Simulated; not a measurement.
# Sr2V2O6, r2SCAN: a self-consistent calculation at fixed positions

Program: an electronic-structure code (development build), plane waves with its own PAW datasets. The cell matches entry 1512119 of the Crystallography Open Database, at 1.008 times its volume per atom.

## Input

Lengths are in Å, energies in eV and positions fractional. Keys for the starting density, mixing and convergence are left out.

```yaml
crystal:
  lattice:
    - [3.84973915, 3.84973915, 0.0]
    - [0.0, 3.84973915, 3.84973915]
    - [3.84973915, 0.0, 3.84973915]
  atoms:
    - { symbol: Sr, position: [0.25, 0.25, 0.25] }
    - { symbol: Sr, position: [0.75, 0.75, 0.75] }
    - { symbol: V, position: [0.0, 0.0, 0.0], spin: 2.0 }
    - { symbol: V, position: [0.5, 0.5, 0.5], spin: 2.0 }
    - { symbol: O, position: [0.25, 0.75, 0.25] }
    - { symbol: O, position: [0.75, 0.25, 0.75] }
    - { symbol: O, position: [0.25, 0.25, 0.75] }
    - { symbol: O, position: [0.75, 0.75, 0.25] }
    - { symbol: O, position: [0.25, 0.75, 0.75] }
    - { symbol: O, position: [0.75, 0.25, 0.25] }
kpoints:
  mp_grid: { grid: [4, 4, 4], shift: [0.0, 0.0, 0.0] }
magnetization:
  spin_polarized: true
scf:
  occupations: { method: fermi_dirac }
hamiltonian:
  pseudopotentials: { kind: paw }
  xc: r2scan
basis:
  ecutwfc: 500
```

## Result

- Free energy: -16370.6958 eV per cell, -1637.0696 eV per atom (its zero depends on the PAW datasets)
- Energy extrapolated to zero smearing: -16370.6461 eV per cell
- Valence electrons: 82
- k-points at the start of the run: 8
- Spin: collinear
- Total spin moment of the cell: about 1.9 μB

Electrons near each atom are the smooth valence density's integral over a sphere (radii in Å: Sr 1.40, V 1.40, O 0.95). The spheres may overlap, only waves up to 11 Å⁻¹ are summed, and the values aren't ionic charges. The spin moments are the program's own, from other spheres that don't overlap.

| Atom | Electrons | Spin moment, μB |
|---|---|---|
| Sr 1 | 8.07 | 0.00 |
| Sr 2 | 8.07 | 0.00 |
| V 3 | 13.42 | 0.80 |
| V 4 | 13.42 | 0.80 |
| O 5 | 5.77 | -0.02 |
| O 6 | 5.77 | -0.02 |
| O 7 | 5.77 | -0.02 |
| O 8 | 5.77 | -0.02 |
| O 9 | 5.77 | -0.02 |
| O 10 | 5.77 | -0.02 |

Long-wave Fourier components of the smooth valence density, as its integral over the cell times exp(-iG·r), in electrons:

| h k l | d, Å | Re | Im |
|---|---|---|---|
| 1 0 1 | 3.850 | 17.3 | 0.00 |
| 1 1 0 | 3.850 | 17.3 | 0.00 |
| 0 1 1 | 3.850 | 17.3 | 0.00 |
| 0 1 -1 | 2.722 | 14.9 | 0.00 |
| 2 1 1 | 2.722 | 14.9 | 0.00 |
| 1 0 -1 | 2.722 | 14.9 | 0.00 |
| 1 1 2 | 2.722 | 14.9 | 0.00 |
| 1 2 1 | 2.722 | 14.9 | 0.00 |
| 1 -1 0 | 2.722 | 14.9 | 0.00 |
| 0 0 2 | 2.223 | -14.1 | 0.00 |
| 0 2 0 | 2.223 | -14.1 | 0.00 |
| 2 0 0 | 2.223 | -14.1 | 0.00 |
| 2 2 2 | 2.223 | -14.1 | 0.00 |
| 2 0 2 | 1.925 | 32.2 | 0.00 |

This state isn't known to be the ground state.
